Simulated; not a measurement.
# CsCd2, r2SCAN: a self-consistent calculation at fixed positions

Program: an electronic-structure code (development build), plane waves with its own PAW datasets. The cell is a known structure type with other elements put in, at an estimated volume. It was generated, and needn't be a real material.

## Input

Lengths are in Å, energies in eV and positions fractional. Keys for the starting density, mixing and convergence are left out.

```yaml
crystal:
  lattice:
    - [0.0, 3.468034, 3.468034]
    - [3.468034, 0.0, 3.468034]
    - [3.468034, 3.468034, 0.0]
  atoms:
    - { symbol: Cs, position: [0.0, 0.0, 0.0] }
    - { symbol: Cd, position: [0.25, 0.25, 0.25] }
    - { symbol: Cd, position: [0.75, 0.75, 0.75] }
kpoints:
  mp_grid: { grid: [5, 5, 5], shift: [0.0, 0.0, 0.0] }
magnetization:
  spin_polarized: false
scf:
  occupations: { method: fermi_dirac }
  lower_state_search: "off"
hamiltonian:
  pseudopotentials: { kind: paw }
  xc: r2scan
basis:
  ecutwfc: 500
```

## Result

- Free energy: -22218.5437 eV per cell, -7406.1812 eV per atom (its zero depends on the PAW datasets)
- Energy extrapolated to zero smearing: -22218.5162 eV per cell
- Valence electrons: 49
- k-points at the start of the run: 10
- Spin: not polarised

Electrons near each atom are the smooth valence density's integral over a sphere (radii in Å: Cs 1.40, Cd 1.40). The spheres may overlap, only waves up to 11 Å⁻¹ are summed, and the values aren't ionic charges.

| Atom | Electrons |
|---|---|
| Cs 1 | 6.92 |
| Cd 2 | 18.84 |
| Cd 3 | 18.84 |

Long-wave Fourier components of the smooth valence density, as its integral over the cell times exp(-iG·r), in electrons:

| h k l | d, Å | Re | Im |
|---|---|---|---|
| 0 0 1 | 4.005 | 4.60 | 0.00 |
| 0 1 0 | 4.005 | 4.60 | 0.00 |
| 1 0 0 | 4.005 | 4.60 | 0.00 |
| 1 1 1 | 4.005 | 4.60 | 0.00 |
| 0 1 1 | 3.468 | -25.5 | 0.00 |
| 1 0 1 | 3.468 | -25.5 | 0.00 |
| 1 1 0 | 3.468 | -25.5 | 0.00 |
| 0 1 -1 | 2.452 | 24.8 | 0.00 |
| 1 0 -1 | 2.452 | 24.8 | 0.00 |
| 1 1 2 | 2.452 | 24.8 | 0.00 |
| 1 2 1 | 2.452 | 24.8 | 0.00 |
| 1 -1 0 | 2.452 | 24.8 | 0.00 |
| 2 1 1 | 2.452 | 24.8 | 0.00 |
| 1 1 -1 | 2.091 | 0.82 | 0.00 |

This state isn't known to be the ground state.
